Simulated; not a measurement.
# Cl2N2Hf2, revPBE: a self-consistent calculation at fixed positions

Program: an electronic-structure code (development build), plane waves with its own PAW datasets. The cell is a known structure type with other elements put in, at an estimated volume, with no exact symmetry. It was generated, and needn't be a real material.

## Input

Lengths are in Å, energies in eV and positions fractional. Keys for the starting density, mixing and convergence are left out.

```yaml
crystal:
  lattice:
    - [3.85991159, -0.02202466, -0.00841831]
    - [-0.01905208, 3.28702378, 0.01531738]
    - [-0.01767566, 0.03718322, 8.23476266]
  atoms:
    - { symbol: Cl, position: [0.26955, 0.2215, 0.329449] }
    - { symbol: Cl, position: [0.742098, 0.756471, 0.660629] }
    - { symbol: "N", position: [0.229557, 0.282196, 0.96438] }
    - { symbol: "N", position: [0.755514, 0.741651, 0.028959] }
    - { symbol: Hf, position: [0.247113, 0.735445, 0.099128] }
    - { symbol: Hf, position: [0.722323, 0.263132, 0.885783] }
kpoints:
  mp_grid: { grid: [5, 6, 3], shift: [0.0, 0.5, 0.5] }
magnetization:
  spin_polarized: false
scf:
  occupations: { method: gaussian, width: 0.2829 }
  lower_state_search: "off"
hamiltonian:
  pseudopotentials: { kind: paw }
  xc: revpbe
basis:
  ecutwfc: 420
```

## Result

- Free energy: -34403.7434 eV per cell, -5733.9572 eV per atom (its zero depends on the PAW datasets)
- Energy extrapolated to zero smearing: -34403.7434 eV per cell
- Valence electrons: 76
- k-points at the start of the run: 45
- Spin: not polarised

Electrons near each atom are the smooth valence density's integral over a sphere (radii in Å: Cl 1.28, N 1.02, Hf 1.40). The spheres may overlap, only waves up to 11 Å⁻¹ are summed, and the values aren't ionic charges.

| Atom | Electrons |
|---|---|
| Cl 1 | 6.33 |
| Cl 2 | 6.34 |
| N 3 | 5.41 |
| N 4 | 5.35 |
| Hf 5 | 25.01 |
| Hf 6 | 24.82 |

Long-wave Fourier components of the smooth valence density, as its integral over the cell times exp(-iG·r), in electrons:

| h k l | d, Å | Re | Im |
|---|---|---|---|
| 0 0 1 | 8.234 | 41.0 | 1.77 |
| 0 0 2 | 4.117 | 12.4 | 0.94 |
| 1 0 0 | 3.860 | -3.23 | -0.25 |
| 1 0 -1 | 3.501 | 27.9 | 0.47 |
| 1 0 1 | 3.489 | -30.3 | -3.49 |
| 0 1 0 | 3.287 | -3.29 | 0.13 |
| 0 1 1 | 3.062 | 13.2 | 0.30 |
| 0 1 -1 | 3.043 | -20.5 | 1.52 |
| 1 0 -2 | 2.822 | 24.5 | 0.52 |
| 1 0 2 | 2.810 | -23.5 | -5.84 |
| 0 0 3 | 2.745 | -2.19 | -1.06 |
| 0 1 2 | 2.580 | 35.6 | 3.45 |
| 0 1 -2 | 2.557 | -38.7 | 3.11 |
| 1 -1 0 | 2.517 | -19.1 | -2.57 |

This state isn't known to be the ground state.
